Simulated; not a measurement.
# Ag2Al2S4, a composed functional: a self-consistent calculation at fixed positions

Program: an electronic-structure code (development build), plane waves with its own PAW datasets. The cell is a known structure type with other elements put in, at an estimated volume, with no exact symmetry. It was generated, and needn't be a real material.

## Input

Lengths are in Å, energies in eV and positions fractional. Keys for the starting density, mixing and convergence are left out.

```yaml
crystal:
  lattice:
    - [0.01692511, 5.50438553, 6.97e-05]
    - [5.50673555, 0.01692511, 0.07509204]
    - [2.69418815, 2.76059308, -4.86128716]
  atoms:
    - { symbol: Ag, position: [0.99608, 0.018485, 0.992851] }
    - { symbol: Ag, position: [0.743712, 0.263922, 0.50175] }
    - { symbol: Al, position: [0.497496, 0.483805, 0.000844] }
    - { symbol: Al, position: [0.244546, 0.752406, 0.492041] }
    - { symbol: S, position: [0.379548, 0.408082, 0.755897] }
    - { symbol: S, position: [0.558383, 0.12903, 0.259255] }
    - { symbol: S, position: [0.897476, 0.820348, 0.724784] }
    - { symbol: S, position: [0.191917, 0.612756, 0.252768] }
kpoints:
  mp_grid: { grid: [4, 4, 4], shift: [0.5, 0.5, 0.5] }
magnetization:
  spin_polarized: false
scf:
  occupations: { method: fermi_dirac }
  lower_state_search: "off"
hamiltonian:
  pseudopotentials: { kind: paw }
  xc: { exchange: { rpw86: 0.46, b88: 0.54 }, correlation: pbe }
basis:
  ecutwfc: 420
```

## Result

- Free energy: -19976.7332 eV per cell, -2497.0916 eV per atom (its zero depends on the PAW datasets)
- Energy extrapolated to zero smearing: -19976.7332 eV per cell
- Valence electrons: 68
- k-points at the start of the run: 32
- Spin: not polarised

Electrons near each atom are the smooth valence density's integral over a sphere (radii in Å: Ag 1.40, Al 1.40, S 1.32). The spheres may overlap, only waves up to 11 Å⁻¹ are summed, and the values aren't ionic charges.

| Atom | Electrons |
|---|---|
| Ag 1 | 18.11 |
| Ag 2 | 18.20 |
| Al 3 | 3.14 |
| Al 4 | 3.26 |
| S 5 | 5.75 |
| S 6 | 5.72 |
| S 7 | 5.69 |
| S 8 | 5.72 |

Long-wave Fourier components of the smooth valence density, as the integral over the cell of the density times exp(-iG·r), in electrons:

| h k l | d, Å | Re | Im |
|---|---|---|---|
| 0 0 1 | 4.897 | -0.89 | 0.76 |
| 0 1 0 | 4.856 | 10.9 | -15.2 |
| 1 0 1 | 4.799 | 12.1 | -11.1 |
| 1 0 0 | 4.798 | 11.7 | 11.9 |
| 0 1 1 | 4.744 | 13.6 | 11.0 |
| 1 1 1 | 3.904 | -0.05 | -0.17 |
| 1 -1 0 | 3.881 | 0.29 | -0.88 |
| 1 1 0 | 3.082 | 26.8 | 9.07 |
| 1 -1 1 | 3.071 | 27.3 | 14.3 |
| 1 1 2 | 3.025 | 26.6 | -10.9 |
| 1 -1 -1 | 3.013 | 25.1 | -6.58 |
| 0 1 -1 | 2.843 | 13.3 | 10.2 |
| 1 0 2 | 2.808 | 13.3 | 13.8 |
| 1 0 -1 | 2.808 | 13.2 | -13.8 |

This state isn't known to be the ground state.
